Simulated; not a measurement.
# Y3Os, PBEsol: a self-consistent calculation at fixed positions

Program: an electronic-structure code (development build), plane waves with its own PAW datasets. The cell is a known structure type with other elements put in, at an estimated volume. It was generated, and needn't be a real material.

## Input

Lengths are in Å, energies in eV and positions fractional. Keys for the starting density, mixing and convergence are left out.

```yaml
crystal:
  lattice:
    - [0.0, 3.80778, 3.80778]
    - [3.80778, 0.0, 3.80778]
    - [3.80778, 3.80778, 0.0]
  atoms:
    - { symbol: "Y", position: [0.25, 0.25, 0.25] }
    - { symbol: "Y", position: [0.75, 0.75, 0.75] }
    - { symbol: "Y", position: [0.5, 0.5, 0.5] }
    - { symbol: Os, position: [0.0, 0.0, 0.0] }
kpoints:
  mp_grid: { grid: [4, 4, 4], shift: [0.0, 0.0, 0.0] }
magnetization:
  spin_polarized: false
scf:
  occupations: { method: fermi_dirac, width: 0.121 }
  lower_state_search: "off"
hamiltonian:
  pseudopotentials: { kind: paw }
  xc: pbesol
basis:
  ecutwfc: 420
```

## Result

- Free energy: -22635.0329 eV per cell, -5658.7582 eV per atom (its zero depends on the PAW datasets)
- Energy extrapolated to zero smearing: -22634.9049 eV per cell
- Valence electrons: 49
- k-points at the start of the run: 8
- Spin: not polarised

Electrons near each atom are the smooth valence density's integral over a sphere (radii in Å: Y 1.40, Os 1.40). The spheres may overlap, only waves up to 11 Å⁻¹ are summed, and the values aren't ionic charges.

| Atom | Electrons |
|---|---|
| Y 1 | 8.86 |
| Y 2 | 8.86 |
| Y 3 | 8.89 |
| Os 4 | 14.37 |

Long-wave Fourier components of the smooth valence density, as its integral over the cell times exp(-iG·r), in electrons:

| h k l | d, Å | Re | Im |
|---|---|---|---|
| 0 0 1 | 4.397 | 4.89 | 0.00 |
| 0 1 0 | 4.397 | 4.89 | 0.00 |
| 1 0 0 | 4.397 | 4.89 | 0.00 |
| 1 1 1 | 4.397 | 4.89 | 0.00 |
| 0 1 1 | 3.808 | 4.51 | 0.00 |
| 1 0 1 | 3.808 | 4.51 | 0.00 |
| 1 1 0 | 3.808 | 4.51 | 0.00 |
| 1 2 1 | 2.692 | 21.6 | 0.00 |
| 2 1 1 | 2.692 | 21.6 | 0.00 |
| 0 1 -1 | 2.692 | 21.6 | 0.00 |
| 1 0 -1 | 2.692 | 21.6 | 0.00 |
| 1 1 2 | 2.692 | 21.6 | 0.00 |
| 1 -1 0 | 2.692 | 21.6 | 0.00 |
| 0 1 2 | 2.296 | 2.60 | 0.00 |

This state isn't known to be the ground state.
